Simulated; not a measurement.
# Ti10Rh2Sb4, a composed functional: a self-consistent calculation at fixed positions

Program: an electronic-structure code (development build), plane waves with its own PAW datasets. The cell is disordered. It was generated, and needn't be a real material.

## Input

Lengths are in Å, energies in eV and positions fractional. Keys for the starting density, mixing and convergence are left out.

```yaml
crystal:
  lattice:
    - [6.989944, -0.812598, 0.295086]
    - [-0.859713, 6.757118, -0.622299]
    - [1.717284, 0.273146, 7.219733]
  atoms:
    - { symbol: Ti, position: [0.734098, 0.320631, 0.417385] }
    - { symbol: Ti, position: [0.561526, 0.436899, 0.996637] }
    - { symbol: Ti, position: [0.852991, 0.759986, 0.11424] }
    - { symbol: Ti, position: [0.366239, 0.180591, 0.306743] }
    - { symbol: Ti, position: [0.92983, 0.2699, 0.697638] }
    - { symbol: Ti, position: [0.734487, 0.118271, 0.063211] }
    - { symbol: Ti, position: [0.710739, 0.661269, 0.664945] }
    - { symbol: Ti, position: [0.361794, 0.332785, 0.680133] }
    - { symbol: Ti, position: [0.393593, 0.780546, 0.139267] }
    - { symbol: Ti, position: [0.586212, 0.893942, 0.435553] }
    - { symbol: Rh, position: [0.115726, 0.527752, 0.94051] }
    - { symbol: Rh, position: [0.3677, 0.88623, 0.801174] }
    - { symbol: Sb, position: [0.134633, 0.430684, 0.27002] }
    - { symbol: Sb, position: [0.062446, 0.934654, 0.541874] }
    - { symbol: Sb, position: [0.136768, 0.120954, 0.994866] }
    - { symbol: Sb, position: [0.201698, 0.622432, 0.575876] }
kpoints:
  mp_grid: { grid: [3, 3, 3], shift: [0.0, 0.5, 0.0] }
magnetization:
  spin_polarized: false
scf:
  occupations: { method: gaussian, width: 0.0261 }
  lower_state_search: "off"
hamiltonian:
  pseudopotentials: { kind: paw }
  xc: { exchange: slater, correlation: pbe }
basis:
  ecutwfc: 420
```

## Result

- Free energy: -61834.5330 eV per cell, -3864.6583 eV per atom (its zero depends on the PAW datasets)
- Energy extrapolated to zero smearing: -61834.5291 eV per cell
- Valence electrons: 214
- k-points at the start of the run: 14
- Spin: not polarised

Electrons near each atom are the smooth valence density's integral over a sphere (radii in Å: Ti 1.40, Rh 1.40, Sb 1.40). The spheres may overlap, only waves up to 11 Å⁻¹ are summed, and the values aren't ionic charges.

| Atom | Electrons |
|---|---|
| Ti 1 | 10.82 |
| Ti 2 | 10.71 |
| Ti 3 | 10.62 |
| Ti 4 | 10.93 |
| Ti 5 | 10.79 |
| Ti 6 | 10.81 |
| Ti 7 | 10.69 |
| Ti 8 | 10.87 |
| Ti 9 | 10.78 |
| Ti 10 | 10.74 |
| Rh 11 | 16.26 |
| Rh 12 | 16.14 |
| Sb 13 | 13.45 |
| Sb 14 | 13.26 |
| Sb 15 | 13.29 |
| Sb 16 | 13.46 |

Long-wave Fourier components of the smooth valence density, as its integral over the cell times exp(-iG·r), in electrons:

| h k l | d, Å | Re | Im |
|---|---|---|---|
| 0 0 1 | 7.157 | 5.44 | 7.42 |
| 0 1 0 | 6.635 | -6.49 | -1.21 |
| 1 0 0 | 6.607 | 4.49 | -27.6 |
| 1 0 1 | 5.621 | 11.7 | 0.10 |
| 1 -1 0 | 5.335 | -14.1 | 12.7 |
| 0 1 -1 | 4.910 | 5.91 | 1.47 |
| 0 1 1 | 4.823 | -11.9 | -7.49 |
| 1 -1 1 | 4.815 | 4.43 | 5.09 |
| 1 0 -1 | 4.336 | -8.34 | -8.30 |
| 1 1 0 | 4.221 | -7.07 | -2.36 |
| 1 1 1 | 3.904 | 12.3 | 8.94 |
| 1 -1 -1 | 3.887 | -1.60 | 4.58 |
| 0 0 2 | 3.579 | 15.5 | -16.3 |
| 1 0 2 | 3.548 | 23.0 | 1.58 |

This state isn't known to be the ground state.
